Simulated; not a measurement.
# Eu4Zn2P4, a composed functional: a self-consistent calculation at fixed positions

Program: an electronic-structure code (development build), plane waves with its own PAW datasets. The cell is strained, with displaced atoms. It was generated, and needn't be a real material.

## Input

Lengths are in Å, energies in eV and positions fractional. Keys for the starting density, mixing and convergence are left out.

```yaml
crystal:
  lattice:
    - [4.220992, -0.005466, -0.007378]
    - [2.120913, -8.105258, -0.001478]
    - [0.012893, 0.002027, -7.455279]
  atoms:
    - { symbol: Eu, position: [0.759597, 0.569913, 0.551405] }
    - { symbol: Eu, position: [0.292287, 0.42457, 0.034034] }
    - { symbol: Eu, position: [0.550352, 0.930674, 0.245159] }
    - { symbol: Eu, position: [0.493474, 0.070678, 0.713547] }
    - { symbol: Zn, position: [0.876479, 0.199015, 0.357514] }
    - { symbol: Zn, position: [0.08276, 0.808878, 0.856656] }
    - { symbol: P, position: [0.945517, 0.131887, 0.985786] }
    - { symbol: P, position: [0.045411, 0.862278, 0.50954] }
    - { symbol: P, position: [0.696248, 0.676191, 0.923147] }
    - { symbol: P, position: [0.313175, 0.338505, 0.430474] }
kpoints:
  mp_grid: { grid: [5, 3, 3], shift: [0.5, 0.5, 0.5] }
magnetization:
  spin_polarized: false
scf:
  occupations: { method: fermi_dirac, width: 0.0473 }
  lower_state_search: standard
hamiltonian:
  pseudopotentials: { kind: paw }
  xc: { exchange: r2scan, correlation: pbesol }
basis:
  ecutwfc: 500
```

## Result

- Free energy: -44854.5104 eV per cell, -4485.4510 eV per atom (its zero depends on the PAW datasets)
- Energy extrapolated to zero smearing: -44854.4236 eV per cell
- Valence electrons: 112
- k-points at the start of the run: 23
- Spin: not polarised

Electrons near each atom are the smooth valence density's integral over a sphere (radii in Å: Eu 1.40, Zn 1.40, P 1.39). The spheres may overlap, only waves up to 11 Å⁻¹ are summed, and the values aren't ionic charges.

| Atom | Electrons |
|---|---|
| Eu 1 | 14.72 |
| Eu 2 | 14.67 |
| Eu 3 | 14.73 |
| Eu 4 | 14.73 |
| Zn 5 | 11.24 |
| Zn 6 | 11.33 |
| P 7 | 4.43 |
| P 8 | 4.53 |
| P 9 | 4.63 |
| P 10 | 4.60 |

Long-wave Fourier components of the smooth valence density, as its integral over the cell times exp(-iG·r), in electrons:

| h k l | d, Å | Re | Im |
|---|---|---|---|
| 0 1 0 | 8.102 | 9.50 | -0.48 |
| 0 0 1 | 7.455 | -2.70 | 2.08 |
| 0 1 -1 | 5.488 | 8.19 | 3.27 |
| 0 1 1 | 5.485 | -12.0 | 1.47 |
| 1 1 0 | 4.087 | -13.8 | 6.76 |
| 1 0 0 | 4.082 | -6.86 | 5.92 |
| 0 2 0 | 4.051 | 11.2 | 1.32 |
| 0 0 2 | 3.728 | 2.53 | 5.42 |
| 1 1 1 | 3.589 | -2.18 | 18.0 |
| 1 0 1 | 3.586 | 4.12 | -19.5 |
| 1 1 -1 | 3.579 | 10.1 | 19.6 |
| 1 0 -1 | 3.575 | -4.85 | -23.7 |
| 0 2 -1 | 3.561 | -15.9 | 16.6 |
| 0 2 1 | 3.559 | 12.8 | 17.9 |

This state isn't known to be the ground state.
